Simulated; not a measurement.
# SrS4, PBE: a self-consistent calculation at fixed positions

Program: an electronic-structure code (development build), plane waves with its own PAW datasets. The system is an isolated atom, molecule or cluster in a periodic box.

## Input

Lengths are in Å, energies in eV and positions fractional. Keys for the starting density, mixing and convergence are left out.

```yaml
crystal:
  lattice:
    - [14.142904, 0.0, 0.0]
    - [0.0, 14.192714, 0.0]
    - [0.0, 0.0, 14.002062]
  atoms:
    - { symbol: Sr, position: [0.529604274, 0.505213798, 0.458448913] }
    - { symbol: S, position: [0.578908852, 0.351843918, 0.356634627] }
    - { symbol: S, position: [0.353083068, 0.554573502, 0.416444089] }
    - { symbol: S, position: [0.646916932, 0.648156082, 0.41228509] }
    - { symbol: S, position: [0.544465897, 0.471670807, 0.643365373] }
kpoints:
  mp_grid: { grid: [1, 1, 1], shift: [0.0, 0.0, 0.0] }
magnetization:
  spin_polarized: false
scf:
  occupations: { method: fermi_dirac }
  lower_state_search: "off"
hamiltonian:
  pseudopotentials: { kind: paw }
  xc: pbe
basis:
  ecutwfc: 420
```

## Result

- Free energy: -7145.0281 eV per cell, -1429.0056 eV per atom (its zero depends on the PAW datasets)
- Energy extrapolated to zero smearing: -7144.5646 eV per cell
- Valence electrons: 34
- k-points at the start of the run: 1
- Spin: not polarised

Electrons near each atom are the smooth valence density's integral over a sphere (radii in Å: Sr 1.40, S 1.32). The spheres may overlap, only waves up to 11 Å⁻¹ are summed, and the values aren't ionic charges.

| Atom | Electrons |
|---|---|
| Sr 1 | 8.22 |
| S 2 | 4.89 |
| S 3 | 4.90 |
| S 4 | 4.89 |
| S 5 | 4.91 |

Long-wave Fourier components of the smooth valence density, as its integral over the cell times exp(-iG·r), in electrons:

| h k l | d, Å | Re | Im |
|---|---|---|---|
| 0 1 0 | 14.193 | -27.5 | 1.24 |
| 1 0 0 | 14.143 | -26.9 | 6.11 |
| 0 0 1 | 14.002 | -26.2 | -8.37 |
| 1 1 0 | 10.018 | 22.5 | -2.42 |
| 1 -1 0 | 10.018 | 21.9 | -3.99 |
| 0 1 1 | 9.968 | 22.1 | 2.63 |
| 0 1 -1 | 9.968 | 20.9 | -7.32 |
| 1 0 1 | 9.950 | 22.0 | 1.21 |
| 1 0 -1 | 9.950 | 19.2 | -9.49 |
| 1 1 1 | 8.148 | -16.5 | -0.68 |
| 1 1 -1 | 8.148 | -17.5 | 5.79 |
| 1 -1 1 | 8.148 | -17.7 | -1.05 |
| 1 -1 -1 | 8.148 | -17.6 | 4.16 |
| 0 2 0 | 7.096 | 14.1 | -2.02 |

This state isn't known to be the ground state.
